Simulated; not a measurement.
# KGe3Ga2Te8, r2SCAN: a self-consistent calculation at fixed positions

Program: an electronic-structure code (development build), plane waves with its own PAW datasets. The cell is a known structure type with other elements put in, at an estimated volume. It was generated, and needn't be a real material.

## Input

Lengths are in Å, energies in eV and positions fractional. Keys for the starting density, mixing and convergence are left out.

```yaml
crystal:
  lattice:
    - [4.161664, 7.208214, 0.0]
    - [-4.161664, 7.208214, 0.0]
    - [0.0, 0.0, 6.702799]
  atoms:
    - { symbol: K, position: [0.0, 0.0, 0.5] }
    - { symbol: Ge, position: [0.5, 0.5, 0.0] }
    - { symbol: Ge, position: [0.0, 0.5, 0.0] }
    - { symbol: Ge, position: [0.5, 0.0, 0.0] }
    - { symbol: Ga, position: [0.66667, 0.66666, 0.5976] }
    - { symbol: Ga, position: [0.33333, 0.33334, 0.4024] }
    - { symbol: Te, position: [0.66667, 0.66666, 0.2346] }
    - { symbol: Te, position: [0.33333, 0.33334, 0.7654] }
    - { symbol: Te, position: [0.82064, 0.35872, 0.7614] }
    - { symbol: Te, position: [0.82064, 0.82064, 0.7614] }
    - { symbol: Te, position: [0.35872, 0.82064, 0.7614] }
    - { symbol: Te, position: [0.17936, 0.64128, 0.2386] }
    - { symbol: Te, position: [0.64128, 0.17936, 0.2386] }
    - { symbol: Te, position: [0.17936, 0.17936, 0.2386] }
kpoints:
  mp_grid: { grid: [3, 3, 3], shift: [0.0, 0.0, 0.5] }
magnetization:
  spin_polarized: false
scf:
  occupations: { method: fermi_dirac }
  lower_state_search: "off"
hamiltonian:
  pseudopotentials: { kind: paw }
  xc: r2scan
basis:
  ecutwfc: 500
```

## Result

- Free energy: -77991.8325 eV per cell, -5570.8452 eV per atom (its zero depends on the PAW datasets)
- Energy extrapolated to zero smearing: -77991.7078 eV per cell
- Valence electrons: 205
- k-points at the start of the run: 7
- Spin: not polarised

Electrons near each atom are the smooth valence density's integral over a sphere (radii in Å: K 1.40, Ge 1.40, Ga 1.40, Te 1.40). The spheres may overlap, only waves up to 11 Å⁻¹ are summed, and the values aren't ionic charges.

| Atom | Electrons |
|---|---|
| K 1 | 7.95 |
| Ge 2 | 12.77 |
| Ge 3 | 12.77 |
| Ge 4 | 12.77 |
| Ga 5 | 12.47 |
| Ga 6 | 12.47 |
| Te 7 | 14.22 |
| Te 8 | 14.22 |
| Te 9 | 14.23 |
| Te 10 | 14.23 |
| Te 11 | 14.23 |
| Te 12 | 14.23 |
| Te 13 | 14.23 |
| Te 14 | 14.23 |

Long-wave Fourier components of the smooth valence density, as its integral over the cell times exp(-iG·r), in electrons:

| h k l | d, Å | Re | Im |
|---|---|---|---|
| 0 1 0 | 7.208 | -24.7 | 0.00 |
| 1 0 0 | 7.208 | -24.7 | 0.00 |
| 1 1 0 | 7.208 | -24.7 | 0.00 |
| 0 0 1 | 6.703 | 19.8 | 0.00 |
| 0 1 1 | 4.909 | -25.9 | 0.00 |
| 0 1 -1 | 4.909 | 4.73 | 0.00 |
| 1 0 1 | 4.909 | -25.9 | 0.00 |
| 1 0 -1 | 4.909 | 4.73 | 0.00 |
| 1 1 1 | 4.909 | 4.73 | 0.00 |
| 1 1 -1 | 4.909 | -25.9 | 0.00 |
| 1 -1 0 | 4.162 | 17.4 | 0.00 |
| 1 2 0 | 4.162 | 17.4 | 0.00 |
| 2 1 0 | 4.162 | 17.4 | 0.00 |
| 0 2 0 | 3.604 | -15.1 | 0.00 |

This state isn't known to be the ground state.
